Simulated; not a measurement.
# Fe2V4O8, a composed functional: a self-consistent calculation at fixed positions

Program: an electronic-structure code (development build), plane waves with its own PAW datasets. The cell is a slab in vacuum. It was generated, and needn't be a real material.

## Input

Lengths are in Å, energies in eV and positions fractional. Keys for the starting density, mixing and convergence are left out.

```yaml
crystal:
  lattice:
    - [5.946395, 0.0, 0.0]
    - [-3.002182, -5.183522, 0.0]
    - [0.0, 0.0, 11.979055]
  atoms:
    - { symbol: Fe, position: [0.911524, 0.078937, 0.105995] }
    - { symbol: Fe, position: [0.588018, 0.421804, 0.214907] }
    - { symbol: V, position: [0.60096, 0.909216, 0.365242] }
    - { symbol: V, position: [0.243834, 0.747161, 0.159758] }
    - { symbol: V, position: [0.095119, 0.91383, 0.364461] }
    - { symbol: V, position: [0.086548, 0.417999, 0.36792] }
    - { symbol: O, position: [0.943228, 0.590783, 0.263757] }
    - { symbol: O, position: [0.929701, 0.098507, 0.280714] }
    - { symbol: O, position: [0.412606, 0.604248, 0.268936] }
    - { symbol: O, position: [0.090435, 0.458582, 0.054004] }
    - { symbol: O, position: [0.575517, 0.422881, 0.042229] }
    - { symbol: O, position: [0.545378, 0.905149, 0.055767] }
    - { symbol: O, position: [0.402143, 0.041904, 0.26929] }
    - { symbol: O, position: [0.086628, 0.898, 0.050355] }
kpoints:
  mp_grid: { grid: [4, 4, 1], shift: [0.0, 0.0, 0.0] }
magnetization:
  spin_polarized: false
scf:
  occupations: { method: fermi_dirac }
  lower_state_search: "off"
hamiltonian:
  pseudopotentials: { kind: paw }
  xc: { exchange: pbe, correlation: pbe }
basis:
  ecutwfc: 420
```

## Result

- Free energy: -25136.8155 eV per cell, -1795.4868 eV per atom (its zero depends on the PAW datasets)
- Energy extrapolated to zero smearing: -25136.3770 eV per cell
- Valence electrons: 132
- k-points at the start of the run: 10
- Spin: not polarised

Electrons near each atom are the smooth valence density's integral over a sphere (radii in Å: Fe 1.40, V 1.40, O 0.95). The spheres may overlap, only waves up to 11 Å⁻¹ are summed, and the values aren't ionic charges.

| Atom | Electrons |
|---|---|
| Fe 1 | 15.50 |
| Fe 2 | 15.68 |
| V 3 | 12.26 |
| V 4 | 12.70 |
| V 5 | 12.21 |
| V 6 | 12.21 |
| O 7 | 5.70 |
| O 8 | 5.68 |
| O 9 | 5.69 |
| O 10 | 5.42 |
| O 11 | 5.22 |
| O 12 | 5.44 |
| O 13 | 5.69 |
| O 14 | 5.42 |

Long-wave Fourier components of the smooth valence density, as the integral over the cell of the density times exp(-iG·r), in electrons:

| h k l | d, Å | Re | Im |
|---|---|---|---|
| 0 0 1 | 11.979 | 17.0 | -93.9 |
| 0 0 2 | 5.989 | -21.7 | -3.98 |
| 0 1 0 | 5.184 | 8.24 | 7.80 |
| 1 -1 0 | 5.170 | -5.66 | 9.43 |
| 1 0 0 | 5.146 | 9.89 | -4.88 |
| 0 1 1 | 4.757 | 4.86 | -5.25 |
| 0 1 -1 | 4.757 | -6.47 | 0.31 |
| 1 -1 1 | 4.747 | 6.30 | 2.52 |
| 1 -1 -1 | 4.747 | -1.29 | -6.16 |
| 1 0 1 | 4.728 | -4.16 | -0.22 |
| 1 0 -1 | 4.728 | 2.97 | 7.38 |
| 0 0 3 | 3.993 | 20.7 | -17.4 |
| 0 1 2 | 3.920 | 6.43 | 2.30 |
| 0 1 -2 | 3.920 | 13.3 | -4.31 |

This state isn't known to be the ground state. Spin polarisation was switched off, and a magnetic state may lie much lower.
